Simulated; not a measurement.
# K4As2S8Au2, a composed functional: a self-consistent calculation at fixed positions

Program: an electronic-structure code (development build), plane waves with its own PAW datasets. The cell is a known structure type with other elements put in, at an estimated volume. It was generated, and needn't be a real material.

## Input

Lengths are in Å, energies in eV and positions fractional. Keys for the starting density, mixing and convergence are left out.

```yaml
crystal:
  lattice:
    - [6.530502, 0.0, 0.0]
    - [0.0, 6.761688, 0.0]
    - [-0.445043, 0.0, 9.472193]
  atoms:
    - { symbol: K, position: [0.457, 0.25, 0.8346] }
    - { symbol: K, position: [0.543, 0.75, 0.1654] }
    - { symbol: As, position: [0.2669, 0.25, 0.2804] }
    - { symbol: As, position: [0.7331, 0.75, 0.7196] }
    - { symbol: S, position: [0.307, 0.25, 0.4939] }
    - { symbol: S, position: [0.693, 0.75, 0.5061] }
    - { symbol: S, position: [0.9061, 0.0054, 0.7622] }
    - { symbol: S, position: [0.0939, 0.5054, 0.2378] }
    - { symbol: S, position: [0.0939, 0.9946, 0.2378] }
    - { symbol: S, position: [0.9061, 0.4946, 0.7622] }
    - { symbol: Au, position: [0.0, 0.5, 0.0] }
    - { symbol: Au, position: [0.0, 0.0, 0.0] }
    - { symbol: K, position: [0.7959, 0.25, 0.4641] }
    - { symbol: K, position: [0.2041, 0.75, 0.5359] }
    - { symbol: S, position: [0.528, 0.25, 0.1738] }
    - { symbol: S, position: [0.472, 0.75, 0.8262] }
kpoints:
  mp_grid: { grid: [3, 3, 2], shift: [0.0, 0.0, 0.5] }
magnetization:
  spin_polarized: false
scf:
  occupations: { method: fermi_dirac }
  lower_state_search: "off"
hamiltonian:
  pseudopotentials: { kind: paw }
  xc: { exchange: r2scan, correlation: pbe }
basis:
  ecutwfc: 500
```

## Result

- Free energy: -49480.4486 eV per cell, -3092.5280 eV per atom (its zero depends on the PAW datasets)
- Energy extrapolated to zero smearing: -49480.4485 eV per cell
- Valence electrons: 152
- k-points at the start of the run: 6
- Spin: not polarised

Electrons near each atom are the smooth valence density's integral over a sphere (radii in Å: K 1.40, As 1.40, S 1.32, Au 1.40). The spheres may overlap, only waves up to 11 Å⁻¹ are summed, and the values aren't ionic charges.

| Atom | Electrons |
|---|---|
| K 1 | 7.81 |
| K 2 | 7.81 |
| As 3 | 15.24 |
| As 4 | 15.24 |
| S 5 | 5.58 |
| S 6 | 5.58 |
| S 7 | 5.62 |
| S 8 | 5.62 |
| S 9 | 5.62 |
| S 10 | 5.62 |
| Au 11 | 17.93 |
| Au 12 | 17.93 |
| K 13 | 7.83 |
| K 14 | 7.83 |
| S 15 | 5.57 |
| S 16 | 5.57 |

Long-wave Fourier components of the smooth valence density, as the integral over the cell of the density times exp(-iG·r), in electrons:

| h k l | d, Å | Re | Im |
|---|---|---|---|
| 0 0 1 | 9.472 | 18.5 | 0.00 |
| 1 0 0 | 6.523 | 23.9 | 0.00 |
| 0 1 1 | 5.503 | -24.5 | 0.00 |
| 0 1 -1 | 5.503 | 24.5 | 0.00 |
| 1 0 -1 | 5.494 | 50.3 | 0.00 |
| 1 0 1 | 5.258 | -5.85 | 0.00 |
| 0 0 2 | 4.736 | 0.38 | 0.00 |
| 1 1 0 | 4.695 | -21.2 | 0.00 |
| 1 -1 0 | 4.695 | 21.2 | 0.00 |
| 1 1 -1 | 4.264 | 0.35 | 0.00 |
| 1 -1 -1 | 4.264 | -0.35 | 0.00 |
| 1 1 1 | 4.151 | -2.38 | 0.00 |
| 1 -1 1 | 4.151 | 2.38 | 0.00 |
| 1 0 -2 | 3.921 | 22.4 | 0.00 |

This state isn't known to be the ground state.
